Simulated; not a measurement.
# O2S2La2Cu2, PBE +U: a self-consistent calculation at fixed positions

Program: an electronic-structure code (development build), plane waves with its own PAW datasets. The cell is strained, with displaced atoms. It was generated, and needn't be a real material.

## Input

Lengths are in Å, energies in eV and positions fractional. Keys for the starting density, mixing and convergence are left out.

```yaml
crystal:
  lattice:
    - [4.064562, -0.067215, 0.019503]
    - [-0.067215, 4.023281, -0.025572]
    - [0.041568, -0.054502, 8.504734]
  atoms:
    - { symbol: O, position: [0.300426, 0.815446, 0.984943] }
    - { symbol: O, position: [0.796022, 0.343, 0.992188] }
    - { symbol: S, position: [0.274747, 0.187797, 0.694741] }
    - { symbol: S, position: [0.706842, 0.74889, 0.353492] }
    - { symbol: La, position: [0.209769, 0.307245, 0.151083] }
    - { symbol: La, position: [0.810321, 0.777024, 0.849215] }
    - { symbol: Cu, position: [0.251189, 0.79456, 0.487142], spin: 1, spin_axis: [-0.6787, -0.0916, -0.72868] }
    - { symbol: Cu, position: [0.690744, 0.322474, 0.482935], spin: 1, spin_axis: [0.83989, 0.51817, 0.16149] }
kpoints:
  mp_grid: { grid: [5, 5, 2], shift: [0.0, 0.0, 0.0] }
magnetization:
  noncollinear: true
  spin_orbit: false
scf:
  occupations: { method: gaussian, width: 0.013 }
hamiltonian:
  pseudopotentials: { kind: paw }
  xc: pbe
  hubbard:
    projectors: all-electron-ortho-atomic
    sites: [{ species: Cu, l: d, u_eff: 5.86 }]
basis:
  ecutwfc: 420
```

## Result

- Free energy: -28698.3465 eV per cell, -3587.2933 eV per atom (its zero depends on the PAW datasets)
- Energy extrapolated to zero smearing: -28698.3465 eV per cell
- Valence electrons: 84
- k-points at the start of the run: 50
- Spin: spinor wavefunctions, with every site's spin moment under 0.01 μB

Electrons near each atom are the smooth valence density's integral over a sphere (radii in Å: O 0.95, S 1.32, La 1.40, Cu 1.40). The spheres may overlap, only waves up to 11 Å⁻¹ are summed, and the values aren't ionic charges.

| Atom | Electrons |
|---|---|
| O 1 | 5.69 |
| O 2 | 5.75 |
| S 3 | 5.38 |
| S 4 | 5.66 |
| La 5 | 8.27 |
| La 6 | 8.41 |
| Cu 7 | 18.70 |
| Cu 8 | 18.75 |

Eigenvalues of the Hubbard occupation matrices (spin and orbital together):

- Cu 7 3d: 0.98 0.98 0.98 0.98 0.99 0.99 0.99 0.99 0.99 0.99
- Cu 8 3d: 0.97 0.97 0.98 0.98 0.99 0.99 0.99 0.99 0.99 0.99

Long-wave Fourier components of the smooth valence density, as the integral over the cell of the density times exp(-iG·r), in electrons:

| h k l | d, Å | Re | Im |
|---|---|---|---|
| 0 0 1 | 8.504 | -18.8 | -1.71 |
| 0 0 2 | 4.252 | 34.6 | 9.01 |
| 1 0 0 | 4.063 | -4.08 | -1.45 |
| 0 1 0 | 4.021 | -3.10 | 2.07 |
| 1 0 1 | 3.679 | 6.62 | 1.59 |
| 0 1 -1 | 3.653 | 3.82 | -5.48 |
| 1 0 -1 | 3.653 | 10.2 | -1.09 |
| 0 1 1 | 3.618 | -2.23 | 2.64 |
| 1 0 2 | 2.951 | -16.9 | -0.94 |
| 0 1 -2 | 2.940 | 7.47 | 1.74 |
| 1 0 -2 | 2.924 | 5.47 | 1.48 |
| 1 -1 0 | 2.907 | -20.9 | -15.4 |
| 0 1 2 | 2.904 | -14.2 | 3.02 |
| 0 0 3 | 2.835 | -21.5 | -8.20 |

This state isn't known to be the ground state.
